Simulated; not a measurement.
# SnTl2Cl6, r2SCAN: a self-consistent calculation at fixed positions

Program: an electronic-structure code (development build), plane waves with its own PAW datasets. The cell is disordered. It was generated, and needn't be a real material.

## Input

Lengths are in Å, energies in eV and positions fractional. Keys for the starting density, mixing and convergence are left out.

```yaml
crystal:
  lattice:
    - [7.434113, -0.698724, -0.976549]
    - [-0.855588, 6.250229, 0.550597]
    - [0.391745, -0.526695, 6.076036]
  atoms:
    - { symbol: Sn, position: [0.772695, 0.573245, 0.000841] }
    - { symbol: Tl, position: [0.075832, 0.150421, 0.946586] }
    - { symbol: Tl, position: [0.106837, 0.82773, 0.425239] }
    - { symbol: Cl, position: [0.208653, 0.683965, 0.923189] }
    - { symbol: Cl, position: [0.504799, 0.141646, 0.314019] }
    - { symbol: Cl, position: [0.572205, 0.982539, 0.876222] }
    - { symbol: Cl, position: [0.413367, 0.415765, 0.665213] }
    - { symbol: Cl, position: [0.667384, 0.784108, 0.471247] }
    - { symbol: Cl, position: [0.891549, 0.285822, 0.483644] }
kpoints:
  mp_grid: { grid: [3, 3, 3], shift: [0.0, 0.0, 0.5] }
magnetization:
  spin_polarized: false
scf:
  occupations: { method: fermi_dirac, width: 0.1482 }
  lower_state_search: "off"
hamiltonian:
  pseudopotentials: { kind: paw }
  xc: r2scan
basis:
  ecutwfc: 500
```

## Result

- Free energy: -35460.2411 eV per cell, -3940.0268 eV per atom (its zero depends on the PAW datasets)
- Energy extrapolated to zero smearing: -35460.0211 eV per cell
- Valence electrons: 82
- k-points at the start of the run: 14
- Spin: not polarised

Electrons near each atom are the smooth valence density's integral over a sphere (radii in Å: Sn 1.40, Tl 1.40, Cl 1.28). The spheres may overlap, only waves up to 11 Å⁻¹ are summed, and the values aren't ionic charges.

| Atom | Electrons |
|---|---|
| Sn 1 | 11.68 |
| Tl 2 | 11.08 |
| Tl 3 | 11.09 |
| Cl 4 | 6.11 |
| Cl 5 | 5.97 |
| Cl 6 | 6.01 |
| Cl 7 | 6.02 |
| Cl 8 | 6.04 |
| Cl 9 | 6.09 |

Long-wave Fourier components of the smooth valence density, as its integral over the cell times exp(-iG·r), in electrons:

| h k l | d, Å | Re | Im |
|---|---|---|---|
| 1 0 0 | 7.304 | 6.75 | 2.88 |
| 0 1 0 | 6.152 | 2.96 | 4.39 |
| 0 0 1 | 6.100 | 4.42 | 3.52 |
| 1 -1 0 | 5.375 | 1.97 | -8.92 |
| 1 0 -1 | 4.829 | 0.21 | 4.38 |
| 1 0 1 | 4.547 | 6.55 | -0.24 |
| 0 1 -1 | 4.379 | -7.61 | 2.02 |
| 0 1 1 | 4.286 | -2.26 | -6.65 |
| 1 1 0 | 4.236 | 0.05 | -6.41 |
| 1 -1 -1 | 4.086 | 13.8 | -5.02 |
| 1 -1 1 | 3.981 | -6.04 | 4.80 |
| 2 0 0 | 3.652 | 1.77 | -13.6 |
| 1 1 -1 | 3.564 | -9.27 | -12.9 |
| 2 -1 0 | 3.529 | 3.41 | -0.92 |

This state isn't known to be the ground state.
